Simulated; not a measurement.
# Cr4V2C4, r2SCAN: a self-consistent calculation at fixed positions

Program: an electronic-structure code (development build), plane waves with its own PAW datasets. The cell is strained, with displaced atoms. It was generated, and needn't be a real material.

## Input

Lengths are in Å, energies in eV and positions fractional. Keys for the starting density, mixing and convergence are left out.

```yaml
crystal:
  lattice:
    - [2.828515, -0.095803, -0.03122]
    - [1.57008, -4.868553, -0.039129]
    - [0.076563, -0.03546, -6.95665]
  atoms:
    - { symbol: Cr, position: [0.148082, 0.716846, 0.937772] }
    - { symbol: Cr, position: [0.859575, 0.269878, 0.414389] }
    - { symbol: Cr, position: [0.825566, 0.280194, 0.075631] }
    - { symbol: Cr, position: [0.132031, 0.69646, 0.561118] }
    - { symbol: V, position: [0.422012, 0.184026, 0.73804] }
    - { symbol: V, position: [0.570311, 0.807582, 0.246571] }
    - { symbol: C, position: [0.735577, 0.498843, 0.749189] }
    - { symbol: C, position: [0.264515, 0.51276, 0.265592] }
    - { symbol: C, position: [0.52073, 0.980366, 0.005226] }
    - { symbol: C, position: [0.478418, 0.013028, 0.500022] }
kpoints:
  mp_grid: { grid: [7, 4, 3], shift: [0.5, 0.0, 0.0] }
magnetization:
  spin_polarized: false
scf:
  occupations: { method: fermi_dirac, width: 0.0151 }
  lower_state_search: "off"
hamiltonian:
  pseudopotentials: { kind: paw }
  xc: r2scan
basis:
  ecutwfc: 500
```

## Result

- Free energy: -20371.6884 eV per cell, -2037.1688 eV per atom (its zero depends on the PAW datasets)
- Energy extrapolated to zero smearing: -20371.6851 eV per cell
- Valence electrons: 98
- k-points at the start of the run: 43
- Spin: not polarised

Electrons near each atom are the smooth valence density's integral over a sphere (radii in Å: Cr 1.40, V 1.40, C 1.06). The spheres may overlap, only waves up to 11 Å⁻¹ are summed, and the values aren't ionic charges.

| Atom | Electrons |
|---|---|
| Cr 1 | 14.20 |
| Cr 2 | 14.38 |
| Cr 3 | 13.98 |
| Cr 4 | 14.01 |
| V 5 | 13.07 |
| V 6 | 13.37 |
| C 7 | 3.88 |
| C 8 | 4.02 |
| C 9 | 4.23 |
| C 10 | 4.24 |

Long-wave Fourier components of the smooth valence density, as its integral over the cell times exp(-iG·r), in electrons:

| h k l | d, Å | Re | Im |
|---|---|---|---|
| 0 0 1 | 6.955 | -0.65 | -2.89 |
| 0 1 0 | 4.812 | -1.87 | 0.00 |
| 0 1 1 | 3.974 | 0.78 | 1.35 |
| 0 1 -1 | 3.941 | 0.56 | 1.81 |
| 0 0 2 | 3.478 | 7.23 | -0.72 |
| 0 1 2 | 2.831 | -2.64 | 2.67 |
| 0 1 -2 | 2.807 | -1.79 | 2.68 |
| 1 1 0 | 2.759 | 7.56 | 1.84 |
| 1 0 0 | 2.662 | 2.27 | 0.75 |
| 1 1 1 | 2.586 | -13.9 | -3.85 |
| 1 1 -1 | 2.544 | 19.0 | 2.04 |
| 1 0 1 | 2.501 | 12.7 | 1.38 |
| 1 0 -1 | 2.472 | -15.4 | 1.74 |
| 0 2 0 | 2.406 | -31.4 | -3.88 |

This state isn't known to be the ground state.
